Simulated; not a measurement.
# Ge4Ca2Be4, a composed functional: a self-consistent calculation at fixed positions

Program: an electronic-structure code (development build), plane waves with its own PAW datasets. The cell matches entry 7222659 of the Crystallography Open Database, at 1.036 times its volume per atom.

## Input

Lengths are in Å, energies in eV and positions fractional. Keys for the starting density, mixing and convergence are left out.

```yaml
crystal:
  lattice:
    - [4.068124, 0.0, 0.0]
    - [0.0, 4.068124, 0.0]
    - [0.0, 0.0, 10.038754]
  atoms:
    - { symbol: Ge, position: [0.25, 0.25, 0.368] }
    - { symbol: Ge, position: [0.75, 0.75, 0.632] }
    - { symbol: Ca, position: [0.25, 0.25, 0.749] }
    - { symbol: Ca, position: [0.75, 0.75, 0.251] }
    - { symbol: Be, position: [0.25, 0.25, 0.108] }
    - { symbol: Be, position: [0.75, 0.75, 0.892] }
    - { symbol: Ge, position: [0.75, 0.25, 0.0] }
    - { symbol: Ge, position: [0.25, 0.75, 0.0] }
    - { symbol: Be, position: [0.75, 0.25, 0.5] }
    - { symbol: Be, position: [0.25, 0.75, 0.5] }
kpoints:
  mp_grid: { grid: [3, 3, 1], shift: [0, 0, 0] }
magnetization:
  spin_polarized: false
scf:
  occupations: { method: fermi_dirac }
hamiltonian:
  pseudopotentials: { kind: paw }
  xc:
    exchange: pbe
    correlation: pbe
    exx: { coeff: 0.322, omega: 0.1 }
basis:
  ecutwfc: 420
```

## Result

The hybrid ran on the mesh above. Its free energy and density were then corrected to a 5×5×2 mesh, by adding the change that a PBE run showed between the two meshes.

- Free energy: -21194.0990 eV per cell, -2119.4099 eV per atom (its zero depends on the PAW datasets)
- Valence electrons: 84
- k-points at the start of the run: 3
- Spin: not polarised

Electrons near each atom are the smooth valence density's integral over a sphere (radii in Å: Ge 1.40, Ca 1.40, Be 1.31). The spheres may overlap, only waves up to 11 Å⁻¹ are summed, and the values aren't ionic charges.

| Atom | Electrons |
|---|---|
| Ge 1 | 13.09 |
| Ge 2 | 13.09 |
| Ca 3 | 8.48 |
| Ca 4 | 8.48 |
| Be 5 | 2.05 |
| Be 6 | 2.05 |
| Ge 7 | 13.21 |
| Ge 8 | 13.21 |
| Be 9 | 1.80 |
| Be 10 | 1.80 |

Long-wave Fourier components of the smooth valence density, as its integral over the cell times exp(-iG·r), in electrons:

| h k l | d, Å | Re | Im |
|---|---|---|---|
| 0 0 1 | 10.039 | 7.79 | 0.00 |
| 0 0 2 | 5.019 | 9.53 | 0.00 |
| 0 1 1 | 3.770 | -4.15 | 0.00 |
| 0 1 -1 | 3.770 | 4.15 | 0.00 |
| 1 0 1 | 3.770 | -4.15 | 0.00 |
| 1 0 -1 | 3.770 | 4.15 | 0.00 |
| 0 0 3 | 3.346 | 35.0 | 0.00 |
| 0 1 2 | 3.160 | 18.5 | 0.00 |
| 0 1 -2 | 3.160 | -18.5 | 0.00 |
| 1 0 2 | 3.160 | 18.5 | 0.00 |
| 1 0 -2 | 3.160 | -18.5 | 0.00 |
| 1 1 0 | 2.877 | -10.6 | 0.00 |
| 1 -1 0 | 2.877 | 10.6 | 0.00 |
| 1 1 1 | 2.765 | 29.5 | 0.00 |

This state isn't known to be the ground state.
